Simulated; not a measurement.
# Ir2LuSi2, PBE: a self-consistent calculation at fixed positions

Program: an electronic-structure code (development build), plane waves with its own PAW datasets. The cell is a known structure type with other elements put in, then strained and with its atoms displaced. It was generated, and needn't be a real material.

## Input

Lengths are in Å, energies in eV and positions fractional. Keys for the starting density, mixing and convergence are left out.

```yaml
crystal:
  lattice:
    - [0.018525, 3.914232, 0.073422]
    - [4.095809, 0.018525, -0.021809]
    - [2.084074, 1.875795, -4.989591]
  atoms:
    - { symbol: Ir, position: [0.741657, 0.270525, 0.495661] }
    - { symbol: Ir, position: [0.244024, 0.740237, 0.487454] }
    - { symbol: Lu, position: [0.993762, 0.992658, 0.009071] }
    - { symbol: Si, position: [0.371953, 0.364989, 0.271385] }
    - { symbol: Si, position: [0.64295, 0.647321, 0.703149] }
kpoints:
  mp_grid: { grid: [5, 5, 4], shift: [0.0, 0.0, 0.0] }
magnetization:
  spin_polarized: false
scf:
  occupations: { method: fermi_dirac, width: 0.0193 }
  lower_state_search: "off"
hamiltonian:
  pseudopotentials: { kind: paw }
  xc: pbe
basis:
  ecutwfc: 420
```

## Result

- Free energy: -39878.1108 eV per cell, -7975.6222 eV per atom (its zero depends on the PAW datasets)
- Energy extrapolated to zero smearing: -39878.1092 eV per cell
- Valence electrons: 67
- k-points at the start of the run: 51
- Spin: not polarised

Electrons near each atom are the smooth valence density's integral over a sphere (radii in Å: Ir 1.40, Lu 1.40, Si 1.40). The spheres may overlap, only waves up to 11 Å⁻¹ are summed, and the values aren't ionic charges.

| Atom | Electrons |
|---|---|
| Ir 1 | 16.63 |
| Ir 2 | 16.62 |
| Lu 3 | 22.82 |
| Si 4 | 4.49 |
| Si 5 | 4.53 |

Long-wave Fourier components of the smooth valence density, as its integral over the cell times exp(-iG·r), in electrons:

| h k l | d, Å | Re | Im |
|---|---|---|---|
| 0 0 1 | 5.013 | -7.48 | -2.78 |
| 0 1 1 | 3.806 | 20.0 | -0.25 |
| 0 1 0 | 3.777 | 14.7 | 1.06 |
| 1 0 0 | 3.691 | 16.6 | 0.85 |
| 1 0 1 | 3.600 | 16.5 | -0.45 |
| 1 1 1 | 2.842 | -0.39 | -0.77 |
| 1 -1 0 | 2.816 | -0.34 | -1.63 |
| 0 1 2 | 2.603 | 14.4 | -1.10 |
| 1 0 -1 | 2.588 | 17.2 | 1.34 |
| 0 1 -1 | 2.575 | 17.8 | 1.37 |
| 0 0 2 | 2.506 | 30.1 | -0.20 |
| 1 0 2 | 2.496 | 16.8 | -0.93 |
| 1 1 0 | 2.493 | 30.9 | 1.50 |
| 1 -1 -1 | 2.491 | 30.9 | 1.22 |

This state isn't known to be the ground state.
